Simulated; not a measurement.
# GePdMg, PBE: a self-consistent calculation at fixed positions

Program: an electronic-structure code (development build), plane waves with its own PAW datasets. The cell is a known structure type with other elements put in, then strained and with its atoms displaced. It was generated, and needn't be a real material.

## Input

Lengths are in Å, energies in eV and positions fractional. Keys for the starting density, mixing and convergence are left out.

```yaml
crystal:
  lattice:
    - [-0.029891, 3.092578, 2.982818]
    - [2.996763, 0.074609, 2.878319]
    - [3.130091, 3.121406, -0.05872]
  atoms:
    - { symbol: Ge, position: [0.035272, 0.968377, 0.024307] }
    - { symbol: Pd, position: [0.28889, 0.287926, 0.231276] }
    - { symbol: Mg, position: [0.476194, 0.476426, 0.532046] }
kpoints:
  mp_grid: { grid: [5, 5, 5], shift: [0.0, 0.0, 0.5] }
magnetization:
  spin_polarized: false
scf:
  occupations: { method: fermi_dirac }
  lower_state_search: "off"
hamiltonian:
  pseudopotentials: { kind: paw }
  xc: pbe
basis:
  ecutwfc: 420
```

## Result

- Free energy: -13192.5209 eV per cell, -4397.5070 eV per atom (its zero depends on the PAW datasets)
- Energy extrapolated to zero smearing: -13192.4977 eV per cell
- Valence electrons: 42
- k-points at the start of the run: 63
- Spin: not polarised

Electrons near each atom are the smooth valence density's integral over a sphere (radii in Å: Ge 1.40, Pd 1.40, Mg 1.40). The spheres may overlap, only waves up to 11 Å⁻¹ are summed, and the values aren't ionic charges.

| Atom | Electrons |
|---|---|
| Ge 1 | 13.03 |
| Pd 2 | 17.53 |
| Mg 3 | 9.19 |

Long-wave Fourier components of the smooth valence density, as its integral over the cell times exp(-iG·r), in electrons:

| h k l | d, Å | Re | Im |
|---|---|---|---|
| 0 0 1 | 3.587 | 4.56 | -13.2 |
| 1 0 0 | 3.546 | -0.43 | -16.2 |
| 1 1 1 | 3.494 | 7.44 | 9.52 |
| 0 1 0 | 3.384 | -0.35 | -11.4 |
| 0 1 1 | 3.074 | 5.11 | 1.52 |
| 1 0 1 | 3.068 | 4.45 | -2.43 |
| 1 1 0 | 2.956 | 6.07 | 7.23 |
| 1 1 2 | 2.210 | 21.7 | -5.24 |
| 1 0 -1 | 2.191 | 21.3 | -1.41 |
| 2 1 1 | 2.147 | 19.6 | -6.16 |
| 1 -1 0 | 2.135 | 21.1 | -3.15 |
| 0 1 -1 | 2.111 | 20.2 | 1.86 |
| 1 2 1 | 2.075 | 19.5 | -2.81 |
| 0 1 2 | 1.891 | 1.61 | 7.34 |

This state isn't known to be the ground state.
